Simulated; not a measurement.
# Ta4P4BPrPd3, PBE: a self-consistent calculation at fixed positions

Program: an electronic-structure code (development build), plane waves with its own PAW datasets. The cell is a stack of two films. It was generated, and needn't be a real material.

## Input

Lengths are in Å, energies in eV and positions fractional. Keys for the starting density, mixing and convergence are left out.

```yaml
crystal:
  lattice:
    - [5.237682, -0.007028, -0.009923]
    - [0.449985, 3.610551, -0.083449]
    - [-0.021404, -0.249318, 11.217361]
  atoms:
    - { symbol: Ta, position: [0.33164, 0.698077, 0.109028] }
    - { symbol: Ta, position: [0.495096, 0.643295, 0.410745] }
    - { symbol: Ta, position: [0.88242, 0.443331, 0.184501] }
    - { symbol: Ta, position: [0.036278, 0.380205, 0.495105] }
    - { symbol: P, position: [0.415547, 0.182044, 0.262739] }
    - { symbol: P, position: [0.579694, 0.079312, 0.555086] }
    - { symbol: P, position: [0.796031, 0.988576, 0.043715] }
    - { symbol: P, position: [0.897093, 0.8819, 0.336555] }
    - { symbol: B, position: [0.027669, 0.749684, 0.703231] }
    - { symbol: Pr, position: [0.486473, 0.258158, 0.879373] }
    - { symbol: Pd, position: [0.012805, 0.250472, 0.705142] }
    - { symbol: Pd, position: [0.989718, 0.679475, 0.881446] }
    - { symbol: Pd, position: [0.514018, 0.764312, 0.701426] }
kpoints:
  mp_grid: { grid: [4, 5, 2], shift: [0.0, 0.0, 0.0] }
magnetization:
  spin_polarized: false
scf:
  occupations: { method: fermi_dirac }
  lower_state_search: "off"
hamiltonian:
  pseudopotentials: { kind: paw }
  xc: pbe
basis:
  ecutwfc: 420
```

## Result

- Free energy: -70758.1878 eV per cell, -5442.9375 eV per atom (its zero depends on the PAW datasets)
- Energy extrapolated to zero smearing: -70757.9015 eV per cell
- Valence electrons: 142
- k-points at the start of the run: 22
- Spin: not polarised

Electrons near each atom are the smooth valence density's integral over a sphere (radii in Å: Ta 1.40, P 1.39, B 1.15, Pr 1.40, Pd 1.40). The spheres may overlap, only waves up to 11 Å⁻¹ are summed, and the values aren't ionic charges.

| Atom | Electrons |
|---|---|
| Ta 1 | 11.17 |
| Ta 2 | 11.52 |
| Ta 3 | 11.50 |
| Ta 4 | 11.15 |
| P 5 | 4.91 |
| P 6 | 5.18 |
| P 7 | 5.07 |
| P 8 | 4.98 |
| B 9 | 3.65 |
| Pr 10 | 10.70 |
| Pd 11 | 18.22 |
| Pd 12 | 17.68 |
| Pd 13 | 17.63 |

Long-wave Fourier components of the smooth valence density, as its integral over the cell times exp(-iG·r), in electrons:

| h k l | d, Å | Re | Im |
|---|---|---|---|
| 0 0 1 | 11.209 | -0.20 | 21.9 |
| 0 0 2 | 5.604 | -15.7 | -1.44 |
| 1 0 0 | 5.198 | 8.07 | 0.79 |
| 1 0 1 | 4.719 | 5.64 | 6.18 |
| 1 0 -1 | 4.713 | 3.80 | -7.34 |
| 1 0 2 | 3.815 | -3.73 | -2.50 |
| 1 0 -2 | 3.808 | 0.38 | -3.89 |
| 0 0 3 | 3.736 | -6.03 | -12.8 |
| 0 1 0 | 3.608 | -18.1 | 10.7 |
| 0 1 -1 | 3.481 | -0.61 | 2.35 |
| 0 1 1 | 3.390 | -0.38 | 13.5 |
| 1 1 0 | 3.150 | -8.83 | -15.4 |
| 0 1 -2 | 3.098 | 2.43 | 4.68 |
| 1 1 -1 | 3.063 | 0.07 | 31.2 |

This state isn't known to be the ground state.
